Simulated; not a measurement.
# TiCs2Cl6, a composed functional: a self-consistent calculation at fixed positions

Program: an electronic-structure code (development build), plane waves with its own PAW datasets. The cell matches entry 1010194 of the Crystallography Open Database, at 1.033 times its volume per atom.

## Input

Lengths are in Å, energies in eV and positions fractional. Keys for the starting density, mixing and convergence are left out.

```yaml
crystal:
  lattice:
    - [0.0, 5.165483, 5.165483]
    - [5.165483, 0.0, 5.165483]
    - [5.165483, 5.165483, 0.0]
  atoms:
    - { symbol: Ti, position: [0.0, 0.0, 0.0] }
    - { symbol: Cs, position: [0.25, 0.25, 0.25] }
    - { symbol: Cs, position: [0.75, 0.75, 0.75] }
    - { symbol: Cl, position: [0.77, 0.23, 0.23] }
    - { symbol: Cl, position: [0.23, 0.77, 0.23] }
    - { symbol: Cl, position: [0.23, 0.77, 0.77] }
    - { symbol: Cl, position: [0.77, 0.23, 0.77] }
    - { symbol: Cl, position: [0.23, 0.23, 0.77] }
    - { symbol: Cl, position: [0.77, 0.77, 0.23] }
kpoints:
  mp_grid: { grid: [2, 2, 2], shift: [0, 0, 0] }
magnetization:
  spin_polarized: false
scf:
  occupations: { method: fermi_dirac }
hamiltonian:
  pseudopotentials: { kind: paw }
  xc: { preset: r2scan0, exx: 0.257 }
basis:
  ecutwfc: 500
```

## Result

The hybrid ran on the mesh above. Its free energy and density were then corrected to a 3×3×3 mesh, by adding the change that an r2SCAN run showed between the two meshes.

- Free energy: -20394.8699 eV per cell, -2266.0967 eV per atom (its zero depends on the PAW datasets)
- Valence electrons: 72
- k-points at the start of the run: 3
- Spin: not polarised

Electrons near each atom are the smooth valence density's integral over a sphere (radii in Å: Ti 1.40, Cs 1.40, Cl 1.28). The spheres may overlap, only waves up to 11 Å⁻¹ are summed, and the values aren't ionic charges.

| Atom | Electrons |
|---|---|
| Ti 1 | 10.80 |
| Cs 2 | 6.68 |
| Cs 3 | 6.68 |
| Cl 4 | 6.25 |
| Cl 5 | 6.25 |
| Cl 6 | 6.25 |
| Cl 7 | 6.25 |
| Cl 8 | 6.25 |
| Cl 9 | 6.25 |

Long-wave Fourier components of the smooth valence density, as its integral over the cell times exp(-iG·r), in electrons:

| h k l | d, Å | Re | Im |
|---|---|---|---|
| 0 0 1 | 5.965 | 14.5 | 0.00 |
| 0 1 0 | 5.965 | 14.5 | 0.00 |
| 1 0 0 | 5.965 | 14.5 | 0.00 |
| 1 1 1 | 5.965 | 14.5 | 0.00 |
| 0 1 1 | 5.165 | 9.26 | 0.00 |
| 1 0 1 | 5.165 | 9.26 | 0.00 |
| 1 1 0 | 5.165 | 9.26 | 0.00 |
| 0 1 -1 | 3.652 | 7.98 | 0.00 |
| 1 0 -1 | 3.652 | 7.98 | 0.00 |
| 1 1 2 | 3.652 | 7.98 | 0.00 |
| 1 2 1 | 3.652 | 7.98 | 0.00 |
| 1 -1 0 | 3.652 | 7.98 | 0.00 |
| 2 1 1 | 3.652 | 7.98 | 0.00 |
| 0 1 2 | 3.115 | 6.29 | 0.00 |

This state isn't known to be the ground state.
